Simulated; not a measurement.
# Re2Si2Al, a composed functional: a self-consistent calculation at fixed positions

Program: an electronic-structure code (development build), plane waves with its own PAW datasets. The cell is a known structure type with other elements put in, at an estimated volume. It was generated, and needn't be a real material.

## Input

Lengths are in Å, energies in eV and positions fractional. Keys for the starting density, mixing and convergence are left out.

```yaml
crystal:
  lattice:
    - [0.0, 0.0, 3.637156]
    - [3.859, -2.61877, 1.818578]
    - [3.859, 2.61877, -1.818578]
  atoms:
    - { symbol: Re, position: [0.5, 0.71287, 0.71287], spin: 2.0 }
    - { symbol: Re, position: [0.5, 0.28713, 0.28713], spin: -2.0 }
    - { symbol: Si, position: [0.7899, 0.7101, 0.2899] }
    - { symbol: Si, position: [0.2101, 0.2899, 0.7101] }
    - { symbol: Al, position: [0.0, 0.0, 0.0] }
kpoints:
  mp_grid: { grid: [6, 4, 4], shift: [0, 0, 0] }
magnetization:
  spin_polarized: true
scf:
  occupations: { method: fermi_dirac, width: 0.0159 }
hamiltonian:
  pseudopotentials: { kind: paw }
  xc:
    exchange: pbe
    correlation: pbe
    exx: { coeff: 0.141, omega: 0.145 }
basis:
  ecutwfc: 420
```

## Result

- Free energy: -23545.0612 eV per cell, -4709.0122 eV per atom (its zero depends on the PAW datasets)
- Energy extrapolated to zero smearing: -23545.0608 eV per cell
- Valence electrons: 41
- k-points at the start of the run: 34
- Spin: collinear
- Total spin moment of the cell: about 0.0 μB

Electrons near each atom are the smooth valence density's integral over a sphere (radii in Å: Re 1.40, Si 1.40, Al 1.40). The spheres may overlap, only waves up to 11 Å⁻¹ are summed, and the values aren't ionic charges. The spin moments are the program's own, from other spheres that don't overlap.

| Atom | Electrons | Spin moment, μB |
|---|---|---|
| Re 1 | 13.56 | 0.36 |
| Re 2 | 13.56 | -0.36 |
| Si 3 | 4.00 | 0.00 |
| Si 4 | 4.00 | 0.00 |
| Al 5 | 2.61 | 0.00 |

Long-wave Fourier components of the smooth valence density, as its integral over the cell times exp(-iG·r), in electrons:

| h k l | d, Å | Re | Im |
|---|---|---|---|
| 0 0 1 | 4.334 | -4.80 | 0.00 |
| 0 1 0 | 4.334 | -4.80 | 0.00 |
| 0 1 1 | 3.859 | -13.6 | 0.00 |
| 1 0 -1 | 3.290 | 2.11 | 0.00 |
| 1 1 0 | 3.290 | 2.11 | 0.00 |
| 1 0 0 | 2.987 | -15.4 | 0.00 |
| 1 1 -1 | 2.987 | -15.4 | 0.00 |
| 0 1 -1 | 2.619 | 13.1 | 0.00 |
| 1 0 -2 | 2.362 | 10.9 | 0.00 |
| 1 1 1 | 2.362 | 10.9 | 0.00 |
| 1 2 0 | 2.362 | 10.9 | 0.00 |
| 1 -1 -1 | 2.362 | 10.9 | 0.00 |
| 0 1 2 | 2.309 | 7.24 | 0.00 |
| 0 2 1 | 2.309 | 7.24 | 0.00 |

This state isn't known to be the ground state.
